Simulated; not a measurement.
# Si10F5, a composed functional: a self-consistent calculation at fixed positions

Program: an electronic-structure code (development build), plane waves with its own PAW datasets. The cell is a slab in vacuum. It was generated, and needn't be a real material.

## Input

Lengths are in Å, energies in eV and positions fractional. Keys for the starting density, mixing and convergence are left out.

```yaml
crystal:
  lattice:
    - [3.736233, 0.0, 0.0]
    - [-0.135545, 3.807962, 0.0]
    - [0.0, 0.0, 32.54733616]
  atoms:
    - { symbol: Si, position: [0.492305, 0.132262, 0.32833838] }
    - { symbol: Si, position: [0.470196, 0.657536, 0.43191941] }
    - { symbol: Si, position: [0.470403, 0.179185, 0.53620868] }
    - { symbol: Si, position: [0.447943, 0.725238, 0.63388379] }
    - { symbol: Si, position: [0.445547, 0.278911, 0.73884192] }
    - { symbol: Si, position: [0.505457, 0.609799, 0.2975257] }
    - { symbol: Si, position: [0.499214, 0.149711, 0.39819585] }
    - { symbol: Si, position: [0.472229, 0.683311, 0.50028428] }
    - { symbol: Si, position: [0.461142, 0.21377, 0.60284011] }
    - { symbol: Si, position: [0.463721, 0.762379, 0.7020884] }
    - { symbol: F, position: [0.016475, 0.099795, 0.26115809] }
    - { symbol: F, position: [0.982714, 0.658917, 0.36561032] }
    - { symbol: F, position: [0.953915, 0.191973, 0.46609423] }
    - { symbol: F, position: [0.972198, 0.706704, 0.56819252] }
    - { symbol: F, position: [0.963834, 0.257492, 0.66512625] }
kpoints:
  mp_grid: { grid: [5, 5, 1], shift: [0.0, 0.5, 0.0] }
magnetization:
  spin_polarized: false
scf:
  occupations: { method: methfessel_paxton, width: 0.0847 }
  lower_state_search: "off"
hamiltonian:
  pseudopotentials: { kind: paw }
  xc: { exchange: { rpbe: 0.77, pbe: 0.23 }, correlation: vwn5 }
efield:
  axis: 3
  dipole_correction: true
basis:
  ecutwfc: 420
```

## Result

- Free energy: -10609.8595 eV per cell, -707.3240 eV per atom (its zero depends on the PAW datasets)
- Energy extrapolated to zero smearing: -10609.8588 eV per cell
- Valence electrons: 75
- k-points at the start of the run: 13
- Spin: not polarised

Electrons near each atom are the smooth valence density's integral over a sphere (radii in Å: Si 1.40, F 0.96). The spheres may overlap, only waves up to 11 Å⁻¹ are summed, and the values aren't ionic charges.

| Atom | Electrons |
|---|---|
| Si 1 | 3.62 |
| Si 2 | 3.59 |
| Si 3 | 3.59 |
| Si 4 | 3.67 |
| Si 5 | 3.22 |
| Si 6 | 3.21 |
| Si 7 | 3.55 |
| Si 8 | 3.53 |
| Si 9 | 3.73 |
| Si 10 | 3.54 |
| F 11 | 6.55 |
| F 12 | 6.64 |
| F 13 | 6.64 |
| F 14 | 6.65 |
| F 15 | 6.64 |

Long-wave Fourier components of the smooth valence density, as its integral over the cell times exp(-iG·r), in electrons:

| h k l | d, Å | Re | Im |
|---|---|---|---|
| 0 0 1 | 32.547 | -46.7 | -2.07 |
| 0 0 2 | 16.274 | -0.92 | -0.65 |
| 0 0 3 | 10.849 | 14.4 | 3.23 |
| 0 0 4 | 8.137 | 0.20 | 0.13 |
| 0 0 5 | 6.510 | -5.75 | -3.96 |
| 0 0 6 | 5.425 | -1.55 | 0.27 |
| 0 0 7 | 4.650 | 2.37 | 4.74 |
| 0 0 8 | 4.068 | 1.61 | 1.13 |
| 0 1 0 | 3.808 | 1.88 | -4.59 |
| 0 1 1 | 3.782 | 2.66 | -3.86 |
| 0 1 -1 | 3.782 | -0.58 | 3.94 |
| 1 0 0 | 3.734 | 12.4 | 1.15 |
| 1 0 1 | 3.709 | -7.38 | -7.18 |
| 1 0 -1 | 3.709 | -7.76 | 3.41 |

This state isn't known to be the ground state.
